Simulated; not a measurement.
# CuNaO3, r2SCAN0: a self-consistent calculation at fixed positions

Program: an electronic-structure code (development build), plane waves with its own PAW datasets. The cell is a known structure type with other elements put in, at an estimated volume. It was generated, and needn't be a real material.

## Input

Lengths are in Å, energies in eV and positions fractional. Keys for the starting density, mixing and convergence are left out.

```yaml
crystal:
  lattice:
    - [3.5703356, 0.0, 0.0]
    - [0.0, 3.5703356, 0.0]
    - [0.0, 0.0, 4.38797898]
  atoms:
    - { symbol: Cu, position: [0.0, 0.0, 0.0], spin: 1.0 }
    - { symbol: Na, position: [0.5, 0.5, 0.5708] }
    - { symbol: O, position: [0.5, 0.0, 0.8806] }
    - { symbol: O, position: [0.0, 0.5, 0.8806] }
    - { symbol: O, position: [0.0, 0.0, 0.358] }
kpoints:
  mp_grid: { grid: [5, 5, 4], shift: [0, 0, 0] }
magnetization:
  spin_polarized: true
scf:
  occupations: { method: methfessel_paxton, width: 0.1485 }
hamiltonian:
  pseudopotentials: { kind: paw }
  xc: r2scan0
basis:
  ecutwfc: 500
```

## Result

- Free energy: -9814.5102 eV per cell, -1962.9020 eV per atom (its zero depends on the PAW datasets)
- Energy extrapolated to zero smearing: -9814.5102 eV per cell
- Valence electrons: 46
- k-points at the start of the run: 18
- Spin: collinear
- Total spin moment of the cell: about 4.0 μB

Electrons near each atom are the smooth valence density's integral over a sphere (radii in Å: Cu 1.40, Na 1.40, O 0.95). The spheres may overlap, only waves up to 11 Å⁻¹ are summed, and the values aren't ionic charges. The spin moments are the program's own, from other spheres that don't overlap.

| Atom | Electrons | Spin moment, μB |
|---|---|---|
| Cu 1 | 20.83 | 1.14 |
| Na 2 | 8.53 | 0.00 |
| O 3 | 5.54 | 0.96 |
| O 4 | 5.68 | 0.66 |
| O 5 | 5.68 | 0.78 |

Long-wave Fourier components of the smooth valence density, as its integral over the cell times exp(-iG·r), in electrons:

| h k l | d, Å | Re | Im |
|---|---|---|---|
| 0 0 1 | 4.388 | 13.9 | 6.42 |
| 0 1 0 | 3.570 | 13.0 | 0.00 |
| 1 0 0 | 3.570 | 13.1 | 0.00 |
| 0 1 1 | 2.769 | 16.8 | -6.24 |
| 0 1 -1 | 2.769 | 16.8 | 6.24 |
| 1 0 1 | 2.769 | 17.1 | -5.96 |
| 1 0 -1 | 2.769 | 17.1 | 5.96 |
| 1 1 0 | 2.525 | 15.3 | 0.00 |
| 1 -1 0 | 2.525 | 15.3 | 0.00 |
| 0 0 2 | 2.194 | 15.4 | 5.39 |
| 1 1 1 | 2.188 | -0.10 | -4.80 |
| 1 1 -1 | 2.188 | -0.10 | 4.80 |
| 1 -1 1 | 2.188 | -0.10 | -4.80 |
| 1 -1 -1 | 2.188 | -0.10 | 4.80 |

This state isn't known to be the ground state.
